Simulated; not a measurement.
# H2Pt4O8, PBE: a self-consistent calculation at fixed positions

Program: an electronic-structure code (development build), plane waves with its own PAW datasets. The cell is a known structure type with other elements put in, then strained and with its atoms displaced. It was generated, and needn't be a real material.

## Input

Lengths are in Å, energies in eV and positions fractional. Keys for the starting density, mixing and convergence are left out.

```yaml
crystal:
  lattice:
    - [5.515814, 0.007587, 0.009699]
    - [-2.550107, 5.416705, -0.006509]
    - [-1.607398, -1.454659, 4.509551]
  atoms:
    - { symbol: H, position: [0.755137, 0.871534, 0.150652] }
    - { symbol: H, position: [0.259385, 0.134438, 0.875473] }
    - { symbol: Pt, position: [0.004514, 0.488344, 0.501664] }
    - { symbol: Pt, position: [0.488308, 0.004603, 0.519235] }
    - { symbol: Pt, position: [0.006193, 0.488792, 0.004812] }
    - { symbol: Pt, position: [0.502561, 0.495397, 0.503292] }
    - { symbol: O, position: [0.618982, 0.290107, 0.357467] }
    - { symbol: O, position: [0.407976, 0.726077, 0.661312] }
    - { symbol: O, position: [0.329129, 0.516448, 0.125223] }
    - { symbol: O, position: [0.655556, 0.505654, 0.865342] }
    - { symbol: O, position: [0.180195, 0.85204, 0.175045] }
    - { symbol: O, position: [0.828015, 0.148996, 0.825926] }
    - { symbol: O, position: [0.11373, 0.258709, 0.475989] }
    - { symbol: O, position: [0.872724, 0.734806, 0.522822] }
kpoints:
  mp_grid: { grid: [4, 4, 4], shift: [0.5, 0.0, 0.5] }
magnetization:
  spin_polarized: false
scf:
  occupations: { method: fermi_dirac }
  lower_state_search: "off"
hamiltonian:
  pseudopotentials: { kind: paw }
  xc: pbe
basis:
  ecutwfc: 420
```

## Result

- Free energy: -54633.1451 eV per cell, -3902.3675 eV per atom (its zero depends on the PAW datasets)
- Energy extrapolated to zero smearing: -54633.0480 eV per cell
- Valence electrons: 122
- k-points at the start of the run: 32
- Spin: not polarised

Electrons near each atom are the smooth valence density's integral over a sphere (radii in Å: H 0.66, Pt 1.40, O 0.95). The spheres may overlap, only waves up to 11 Å⁻¹ are summed, and the values aren't ionic charges.

| Atom | Electrons |
|---|---|
| H 1 | 0.36 |
| H 2 | 0.38 |
| Pt 3 | 18.96 |
| Pt 4 | 18.56 |
| Pt 5 | 19.16 |
| Pt 6 | 19.24 |
| O 7 | 6.12 |
| O 8 | 6.05 |
| O 9 | 6.14 |
| O 10 | 5.95 |
| O 11 | 5.85 |
| O 12 | 5.96 |
| O 13 | 5.87 |
| O 14 | 5.73 |

Long-wave Fourier components of the smooth valence density, as its integral over the cell times exp(-iG·r), in electrons:

| h k l | d, Å | Re | Im |
|---|---|---|---|
| 0 1 0 | 5.159 | -35.5 | -2.13 |
| 1 -1 0 | 4.778 | -24.9 | 1.84 |
| 1 0 0 | 4.540 | -1.21 | -1.11 |
| 0 0 1 | 4.512 | -31.2 | 2.17 |
| 1 0 -1 | 4.190 | 31.6 | 2.34 |
| 0 1 -1 | 4.071 | -0.39 | 0.01 |
| 1 -1 -1 | 3.567 | 4.87 | 2.54 |
| 1 -1 1 | 3.054 | -7.71 | 2.44 |
| 1 1 -1 | 3.009 | 1.11 | 2.35 |
| 0 1 1 | 2.974 | -2.70 | 2.65 |
| 1 -2 0 | 2.959 | -10.2 | -4.81 |
| 1 1 0 | 2.791 | -7.81 | -2.63 |
| 1 0 1 | 2.689 | 8.04 | -3.09 |
| 2 -1 -1 | 2.661 | -11.5 | -1.99 |

This state isn't known to be the ground state.
